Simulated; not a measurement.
# PtCdC6N6, a composed functional: a self-consistent calculation at fixed positions

Program: an electronic-structure code (development build), plane waves with its own PAW datasets. The cell is strained, with displaced atoms. It was generated, and needn't be a real material.

## Input

Lengths are in Å, energies in eV and positions fractional. Keys for the starting density, mixing and convergence are left out.

```yaml
crystal:
  lattice:
    - [-0.24536798, 5.2344193, 5.56245213]
    - [5.48981907, -0.3387706, 5.65585475]
    - [5.3190463, 5.15704914, -0.16799782]
  atoms:
    - { symbol: Pt, position: [0.00331306, 5.305e-05, 0.999843] }
    - { symbol: Cd, position: [0.49813979, 0.50012551, 0.49902026] }
    - { symbol: C, position: [0.81411004, 0.18646806, 0.81635182] }
    - { symbol: C, position: [0.81553377, 0.1839816, 0.18511502] }
    - { symbol: C, position: [0.18415756, 0.81195872, 0.19118883] }
    - { symbol: C, position: [0.18571835, 0.81472798, 0.81468676] }
    - { symbol: C, position: [0.81365384, 0.81634378, 0.18480826] }
    - { symbol: C, position: [0.18718744, 0.18473263, 0.81081705] }
    - { symbol: "N", position: [0.71386003, 0.28744515, 0.71367807] }
    - { symbol: "N", position: [0.71135303, 0.28685016, 0.28903382] }
    - { symbol: "N", position: [0.2885579, 0.7128629, 0.28542645] }
    - { symbol: "N", position: [0.28583179, 0.71403006, 0.71165386] }
    - { symbol: "N", position: [0.71081399, 0.71605898, 0.28345826] }
    - { symbol: "N", position: [0.28846949, 0.28529419, 0.7117055] }
kpoints:
  mp_grid: { grid: [3, 3, 3], shift: [0.5, 0.0, 0.5] }
magnetization:
  spin_polarized: false
scf:
  occupations: { method: gaussian, width: 0.0273 }
  lower_state_search: "off"
hamiltonian:
  pseudopotentials: { kind: paw }
  xc: { exchange: { b88: 0.8, pbe: 0.2 }, correlation: lda }
basis:
  ecutwfc: 420
```

## Result

- Free energy: -24855.3795 eV per cell, -1775.3842 eV per atom (its zero depends on the PAW datasets)
- Energy extrapolated to zero smearing: -24855.3795 eV per cell
- Valence electrons: 92
- k-points at the start of the run: 14
- Spin: not polarised

Electrons near each atom are the smooth valence density's integral over a sphere (radii in Å: Pt 1.40, Cd 1.40, C 1.06, N 1.02). The spheres may overlap, only waves up to 11 Å⁻¹ are summed, and the values aren't ionic charges.

| Atom | Electrons |
|---|---|
| Pt 1 | 17.58 |
| Cd 2 | 18.58 |
| C 3 | 5.00 |
| C 4 | 4.73 |
| C 5 | 5.09 |
| C 6 | 4.80 |
| C 7 | 4.62 |
| C 8 | 4.66 |
| N 9 | 5.52 |
| N 10 | 5.36 |
| N 11 | 5.58 |
| N 12 | 5.41 |
| N 13 | 5.31 |
| N 14 | 5.33 |

Long-wave Fourier components of the smooth valence density, as its integral over the cell times exp(-iG·r), in electrons:

| h k l | d, Å | Re | Im |
|---|---|---|---|
| 0 1 0 | 6.615 | -0.16 | 0.04 |
| 1 0 0 | 6.466 | -0.52 | -0.55 |
| 0 0 1 | 6.332 | -0.49 | -0.15 |
| 1 1 1 | 6.082 | -0.38 | -0.65 |
| 1 1 0 | 5.688 | 51.5 | -0.05 |
| 0 1 1 | 5.514 | 51.1 | 0.18 |
| 1 0 1 | 5.349 | 50.5 | 0.40 |
| 1 -1 0 | 3.996 | 20.2 | -0.03 |
| 0 1 -1 | 3.994 | 20.0 | 0.01 |
| 1 0 -1 | 3.991 | 20.3 | -0.03 |
| 1 2 1 | 3.928 | 20.2 | -0.23 |
| 2 1 1 | 3.806 | 19.8 | -0.01 |
| 1 1 2 | 3.700 | 19.4 | 0.58 |
| 1 2 0 | 3.458 | -2.06 | -0.32 |

This state isn't known to be the ground state.
